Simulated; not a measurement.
# Ho2Ba3TeO5, r2SCAN: a self-consistent calculation at fixed positions

Program: an electronic-structure code (development build), plane waves with its own PAW datasets. The cell is a known structure type with other elements put in, then strained and with its atoms displaced. It was generated, and needn't be a real material.

## Input

Lengths are in Å, energies in eV and positions fractional. Keys for the starting density, mixing and convergence are left out.

```yaml
crystal:
  lattice:
    - [4.498395, -0.042029, 0.032483]
    - [-0.042029, 4.390718, 0.009753]
    - [0.087582, 0.026296, 11.766493]
  atoms:
    - { symbol: Ho, position: [0.514661, 0.541043, 0.184671] }
    - { symbol: Ho, position: [0.54389, 0.532645, 0.822569] }
    - { symbol: Ba, position: [0.012407, 0.989469, 0.983331] }
    - { symbol: Ba, position: [0.982846, 0.987651, 0.32569] }
    - { symbol: Ba, position: [0.983369, 0.035575, 0.667093] }
    - { symbol: Te, position: [0.462196, 0.510074, 0.516542] }
    - { symbol: O, position: [0.993462, 0.508294, 0.18902] }
    - { symbol: O, position: [0.492963, 0.004547, 0.191027] }
    - { symbol: O, position: [0.022067, 0.484786, 0.806208] }
    - { symbol: O, position: [0.52241, 0.01334, 0.782686] }
    - { symbol: O, position: [0.531224, 0.50889, 0.991829] }
kpoints:
  mp_grid: { grid: [4, 4, 2], shift: [0.5, 0.0, 0.5] }
magnetization:
  spin_polarized: false
scf:
  occupations: { method: fermi_dirac }
  lower_state_search: standard
hamiltonian:
  pseudopotentials: { kind: paw }
  xc: r2scan
basis:
  ecutwfc: 500
```

## Result

- Free energy: -50406.0178 eV per cell, -4582.3653 eV per atom (its zero depends on the PAW datasets)
- Energy extrapolated to zero smearing: -50405.6745 eV per cell
- Valence electrons: 118
- k-points at the start of the run: 16
- Spin: not polarised

Electrons near each atom are the smooth valence density's integral over a sphere (radii in Å: Ho 1.40, Ba 1.40, Te 1.40, O 0.95). The spheres may overlap, only waves up to 11 Å⁻¹ are summed, and the values aren't ionic charges.

| Atom | Electrons |
|---|---|
| Ho 1 | 19.18 |
| Ho 2 | 19.30 |
| Ba 3 | 7.29 |
| Ba 4 | 7.38 |
| Ba 5 | 7.44 |
| Te 6 | 14.18 |
| O 7 | 5.68 |
| O 8 | 5.71 |
| O 9 | 5.69 |
| O 10 | 5.71 |
| O 11 | 5.72 |

Long-wave Fourier components of the smooth valence density, as its integral over the cell times exp(-iG·r), in electrons:

| h k l | d, Å | Re | Im |
|---|---|---|---|
| 0 0 1 | 11.765 | 15.5 | 2.66 |
| 0 0 2 | 5.883 | -23.1 | -1.96 |
| 1 0 0 | 4.497 | -32.7 | 4.99 |
| 0 1 0 | 4.390 | -32.9 | 7.35 |
| 1 0 1 | 4.222 | -8.28 | 4.94 |
| 1 0 -1 | 4.181 | -3.60 | 5.75 |
| 0 1 1 | 4.119 | -4.14 | 2.34 |
| 0 1 -1 | 4.107 | -10.4 | 3.96 |
| 0 0 3 | 3.922 | -38.4 | 6.29 |
| 1 0 2 | 3.599 | 1.43 | -2.94 |
| 1 0 -2 | 3.548 | 6.66 | -8.91 |
| 0 1 2 | 3.526 | 1.69 | -1.99 |
| 0 1 -2 | 3.510 | 1.96 | -2.53 |
| 1 -1 0 | 3.172 | 34.1 | 4.95 |

This state isn't known to be the ground state.
